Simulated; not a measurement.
# Ag6Sb4Rb2, r2SCAN: a self-consistent calculation at fixed positions

Program: an electronic-structure code (development build), plane waves with its own PAW datasets. The cell is a slab in vacuum. It was generated, and needn't be a real material.

## Input

Lengths are in Å, energies in eV and positions fractional. Keys for the starting density, mixing and convergence are left out.

```yaml
crystal:
  lattice:
    - [8.932558, 0.0, 0.0]
    - [0.18824, 4.585274, 0.0]
    - [0.0, 0.0, 23.65699441]
  atoms:
    - { symbol: Ag, position: [0.850217, 0.347401, 0.63856715] }
    - { symbol: Ag, position: [0.506331, 0.254767, 0.37506976] }
    - { symbol: Sb, position: [0.959074, 0.358572, 0.51231123] }
    - { symbol: Sb, position: [0.394236, 0.292731, 0.48629435] }
    - { symbol: Sb, position: [0.610423, 0.800543, 0.64069823] }
    - { symbol: Sb, position: [0.71998, 0.77314, 0.35930177] }
    - { symbol: Ag, position: [0.808452, 0.778481, 0.54266072] }
    - { symbol: Ag, position: [0.549831, 0.767141, 0.45065747] }
    - { symbol: Rb, position: [0.225789, 0.798532, 0.60001752] }
    - { symbol: Rb, position: [0.111691, 0.77671, 0.40803579] }
    - { symbol: Ag, position: [0.605544, 0.278309, 0.56400551] }
    - { symbol: Ag, position: [0.750158, 0.23597, 0.4499539] }
kpoints:
  mp_grid: { grid: [2, 4, 1], shift: [0.5, 0.0, 0.0] }
magnetization:
  spin_polarized: false
scf:
  occupations: { method: gaussian, width: 0.0139 }
  lower_state_search: "off"
hamiltonian:
  pseudopotentials: { kind: paw }
  xc: r2scan
efield:
  axis: 3
  dipole_correction: true
basis:
  ecutwfc: 500
```

## Result

- Free energy: -78173.6339 eV per cell, -6514.4695 eV per atom (its zero depends on the PAW datasets)
- Energy extrapolated to zero smearing: -78173.6320 eV per cell
- Valence electrons: 192
- k-points at the start of the run: 4
- Spin: not polarised

Electrons near each atom are the smooth valence density's integral over a sphere (radii in Å: Ag 1.40, Sb 1.40, Rb 1.40). The spheres may overlap, only waves up to 11 Å⁻¹ are summed, and the values aren't ionic charges.

| Atom | Electrons |
|---|---|
| Ag 1 | 17.90 |
| Ag 2 | 18.00 |
| Sb 3 | 13.27 |
| Sb 4 | 13.12 |
| Sb 5 | 12.99 |
| Sb 6 | 13.02 |
| Ag 7 | 18.16 |
| Ag 8 | 18.14 |
| Rb 9 | 7.45 |
| Rb 10 | 7.46 |
| Ag 11 | 18.10 |
| Ag 12 | 18.17 |

Long-wave Fourier components of the smooth valence density, as its integral over the cell times exp(-iG·r), in electrons:

| h k l | d, Å | Re | Im |
|---|---|---|---|
| 0 0 1 | 23.657 | -160 | 2.12 |
| 0 0 2 | 11.829 | 84.3 | -0.93 |
| 1 0 0 | 8.925 | -36.0 | 71.7 |
| 1 0 1 | 8.351 | 21.2 | -41.9 |
| 1 0 -1 | 8.351 | 36.4 | -72.4 |
| 0 0 3 | 7.886 | -10.8 | -3.45 |
| 1 0 2 | 7.125 | -0.95 | 1.53 |
| 1 0 -2 | 7.125 | -22.5 | 46.7 |
| 0 0 4 | 5.914 | -24.4 | 7.49 |
| 1 0 3 | 5.910 | -13.5 | 24.3 |
| 1 0 -3 | 5.910 | 2.93 | -14.6 |
| 1 0 4 | 4.930 | 17.3 | -23.9 |
| 1 0 -4 | 4.930 | 11.1 | -3.64 |
| 0 0 5 | 4.731 | 17.3 | -7.65 |

This state isn't known to be the ground state.
